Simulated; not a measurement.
# Cu3O7NiBa2, a composed functional: a self-consistent calculation at fixed positions

Program: an electronic-structure code (development build), plane waves with its own PAW datasets. The cell is a known structure type with other elements put in, then strained and with its atoms displaced. It was generated, and needn't be a real material.

## Input

Lengths are in Å, energies in eV and positions fractional. Keys for the starting density, mixing and convergence are left out.

```yaml
crystal:
  lattice:
    - [3.683837, -0.015097, -0.002963]
    - [-0.015316, 3.728033, -0.005333]
    - [-0.00903, -0.016021, 11.230594]
  atoms:
    - { symbol: Cu, position: [0.991073, 0.992657, 0.996062] }
    - { symbol: O, position: [0.950946, 0.50764, 0.003247] }
    - { symbol: Ni, position: [0.503894, 0.517972, 0.492796] }
    - { symbol: O, position: [0.493221, 0.004743, 0.363244] }
    - { symbol: O, position: [0.499796, 0.02879, 0.641229] }
    - { symbol: O, position: [0.019749, 0.501232, 0.36562] }
    - { symbol: O, position: [0.00848, 0.486664, 0.642067] }
    - { symbol: Cu, position: [0.012799, 0.035356, 0.338867] }
    - { symbol: Cu, position: [0.001486, 0.991077, 0.6457] }
    - { symbol: O, position: [0.009736, 0.991591, 0.163958] }
    - { symbol: O, position: [0.998389, 0.970015, 0.841339] }
    - { symbol: Ba, position: [0.489127, 0.517286, 0.178537] }
    - { symbol: Ba, position: [0.497088, 0.484175, 0.824062] }
kpoints:
  mp_grid: { grid: [5, 5, 2], shift: [0.0, 0.5, 0.0] }
magnetization:
  spin_polarized: false
scf:
  occupations: { method: methfessel_paxton, width: 0.2253 }
  lower_state_search: "off"
hamiltonian:
  pseudopotentials: { kind: paw }
  xc: { exchange: rpw86, correlation: pbe }
basis:
  ecutwfc: 420
```

## Result

- Free energy: -41845.3004 eV per cell, -3218.8693 eV per atom (its zero depends on the PAW datasets)
- Energy extrapolated to zero smearing: -41845.2858 eV per cell
- Valence electrons: 137
- k-points at the start of the run: 26
- Spin: not polarised

Electrons near each atom are the smooth valence density's integral over a sphere (radii in Å: Cu 1.40, O 0.95, Ni 1.38, Ba 1.40). The spheres may overlap, only waves up to 11 Å⁻¹ are summed, and the values aren't ionic charges.

| Atom | Electrons |
|---|---|
| Cu 1 | 19.95 |
| O 2 | 5.72 |
| Ni 3 | 16.97 |
| O 4 | 5.65 |
| O 5 | 5.65 |
| O 6 | 5.65 |
| O 7 | 5.63 |
| Cu 8 | 19.95 |
| Cu 9 | 19.73 |
| O 10 | 5.74 |
| O 11 | 5.76 |
| Ba 12 | 7.55 |
| Ba 13 | 7.54 |

Long-wave Fourier components of the smooth valence density, as its integral over the cell times exp(-iG·r), in electrons:

| h k l | d, Å | Re | Im |
|---|---|---|---|
| 0 0 1 | 11.230 | -15.1 | -1.34 |
| 0 0 2 | 5.615 | 9.62 | 1.36 |
| 0 0 3 | 3.744 | 33.5 | 3.02 |
| 0 1 0 | 3.728 | 27.0 | -0.12 |
| 1 0 0 | 3.684 | 37.3 | -0.41 |
| 0 1 -1 | 3.541 | 11.0 | 1.79 |
| 0 1 1 | 3.535 | 6.42 | 2.45 |
| 1 0 -1 | 3.502 | 20.1 | 3.00 |
| 1 0 1 | 3.499 | 16.4 | 3.28 |
| 0 1 -2 | 3.110 | -15.7 | 4.99 |
| 0 1 2 | 3.102 | -10.8 | 1.82 |
| 1 0 -2 | 3.082 | -5.30 | 5.22 |
| 1 0 2 | 3.078 | -3.35 | 1.88 |
| 0 0 4 | 2.808 | -12.5 | 0.96 |

This state isn't known to be the ground state.
